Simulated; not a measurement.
# Pb3F, r2SCAN: a self-consistent calculation at fixed positions

Program: an electronic-structure code (development build), plane waves with its own PAW datasets. The cell is a known structure type with other elements put in, at an estimated volume. It was generated, and needn't be a real material.

## Input

Lengths are in Å, energies in eV and positions fractional. Keys for the starting density, mixing and convergence are left out.

```yaml
crystal:
  lattice:
    - [4.52945, 0.0, 0.0]
    - [0.0, 4.52945, 0.0]
    - [0.0, 0.0, 4.52945]
  atoms:
    - { symbol: Pb, position: [0.0, 0.5, 0.5] }
    - { symbol: Pb, position: [0.5, 0.0, 0.5] }
    - { symbol: Pb, position: [0.5, 0.5, 0.0] }
    - { symbol: F, position: [0.0, 0.0, 0.0] }
kpoints:
  mp_grid: { grid: [4, 4, 4], shift: [0.5, 0.5, 0.5] }
magnetization:
  spin_polarized: false
scf:
  occupations: { method: fermi_dirac, width: 0.0171 }
  lower_state_search: "off"
hamiltonian:
  pseudopotentials: { kind: paw }
  xc: r2scan
basis:
  ecutwfc: 500
```

## Result

- Free energy: -36571.2176 eV per cell, -9142.8044 eV per atom (its zero depends on the PAW datasets)
- Energy extrapolated to zero smearing: -36571.2125 eV per cell
- Valence electrons: 49
- k-points at the start of the run: 4
- Spin: not polarised

Electrons near each atom are the smooth valence density's integral over a sphere (radii in Å: Pb 1.40, F 0.96). The spheres may overlap, only waves up to 11 Å⁻¹ are summed, and the values aren't ionic charges.

| Atom | Electrons |
|---|---|
| Pb 1 | 12.03 |
| Pb 2 | 12.03 |
| Pb 3 | 12.03 |
| F 4 | 6.66 |

Long-wave Fourier components of the smooth valence density, as its integral over the cell times exp(-iG·r), in electrons:

| h k l | d, Å | Re | Im |
|---|---|---|---|
| 0 0 1 | 4.529 | -3.88 | 0.00 |
| 0 1 0 | 4.529 | -3.88 | 0.00 |
| 1 0 0 | 4.529 | -3.88 | 0.00 |
| 0 1 1 | 3.203 | -2.12 | 0.00 |
| 0 1 -1 | 3.203 | -2.12 | 0.00 |
| 1 0 1 | 3.203 | -2.12 | 0.00 |
| 1 0 -1 | 3.203 | -2.12 | 0.00 |
| 1 1 0 | 3.203 | -2.12 | 0.00 |
| 1 -1 0 | 3.203 | -2.12 | 0.00 |
| 1 1 1 | 2.615 | 24.3 | 0.00 |
| 1 1 -1 | 2.615 | 24.3 | 0.00 |
| 1 -1 1 | 2.615 | 24.3 | 0.00 |
| 1 -1 -1 | 2.615 | 24.3 | 0.00 |
| 0 0 2 | 2.265 | 20.2 | 0.00 |

This state isn't known to be the ground state.
